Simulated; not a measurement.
# Ru2AlNb, HSE06: a self-consistent calculation at fixed positions

Program: an electronic-structure code (development build), plane waves with its own PAW datasets. The cell is strained, with displaced atoms. It was generated, and needn't be a real material.

## Input

Lengths are in Å, energies in eV and positions fractional. Keys for the starting density, mixing and convergence are left out.

```yaml
crystal:
  lattice:
    - [0.034524, 3.25616, 3.080464]
    - [3.143572, -0.017238, 3.132226]
    - [3.024351, 3.188699, 0.101984]
  atoms:
    - { symbol: Ru, position: [0.256089, 0.224764, 0.243653] }
    - { symbol: Ru, position: [0.73066, 0.724874, 0.809885] }
    - { symbol: Al, position: [0.001743, 0.021278, 0.989732] }
    - { symbol: Nb, position: [0.53952, 0.491339, 0.521744] }
kpoints:
  mp_grid: { grid: [3, 3, 3], shift: [0, 0, 0] }
magnetization:
  spin_polarized: false
scf:
  occupations: { method: cold, width: 0.0399 }
hamiltonian:
  pseudopotentials: { kind: paw }
  xc: hse06
basis:
  ecutwfc: 420
```

## Result

The hybrid ran on the mesh above. Its free energy and density were then corrected to a 5×5×5 mesh, by adding the change that a PBE run showed between the two meshes.

- Free energy: -16855.5391 eV per cell, -4213.8848 eV per atom (its zero depends on the PAW datasets)
- Valence electrons: 48
- k-points at the start of the run: 14
- Spin: not polarised

Electrons near each atom are the smooth valence density's integral over a sphere (radii in Å: Ru 1.40, Al 1.40, Nb 1.40). The spheres may overlap, only waves up to 11 Å⁻¹ are summed, and the values aren't ionic charges.

| Atom | Electrons |
|---|---|
| Ru 1 | 15.40 |
| Ru 2 | 15.38 |
| Al 3 | 2.43 |
| Nb 4 | 11.51 |

Long-wave Fourier components of the smooth valence density, as the integral over the cell of the density times exp(-iG·r), in electrons:

| h k l | d, Å | Re | Im |
|---|---|---|---|
| 0 1 0 | 3.671 | -7.16 | -0.58 |
| 1 1 1 | 3.645 | -9.61 | 2.48 |
| 1 0 0 | 3.583 | -8.59 | 1.90 |
| 0 0 1 | 3.483 | -2.36 | 0.36 |
| 1 0 1 | 3.230 | -12.9 | -0.11 |
| 0 1 1 | 3.063 | -11.9 | -0.42 |
| 1 1 0 | 3.052 | -11.9 | -5.35 |
| 1 -1 0 | 2.254 | 18.0 | -2.95 |
| 2 1 1 | 2.237 | 17.3 | -1.45 |
| 1 2 1 | 2.219 | 17.3 | 1.33 |
| 0 1 -1 | 2.200 | 16.5 | 4.99 |
| 1 1 2 | 2.192 | 16.1 | -3.62 |
| 1 0 -1 | 2.109 | 15.5 | 2.04 |
| 1 -1 1 | 1.943 | -1.87 | 1.08 |

This state isn't known to be the ground state.
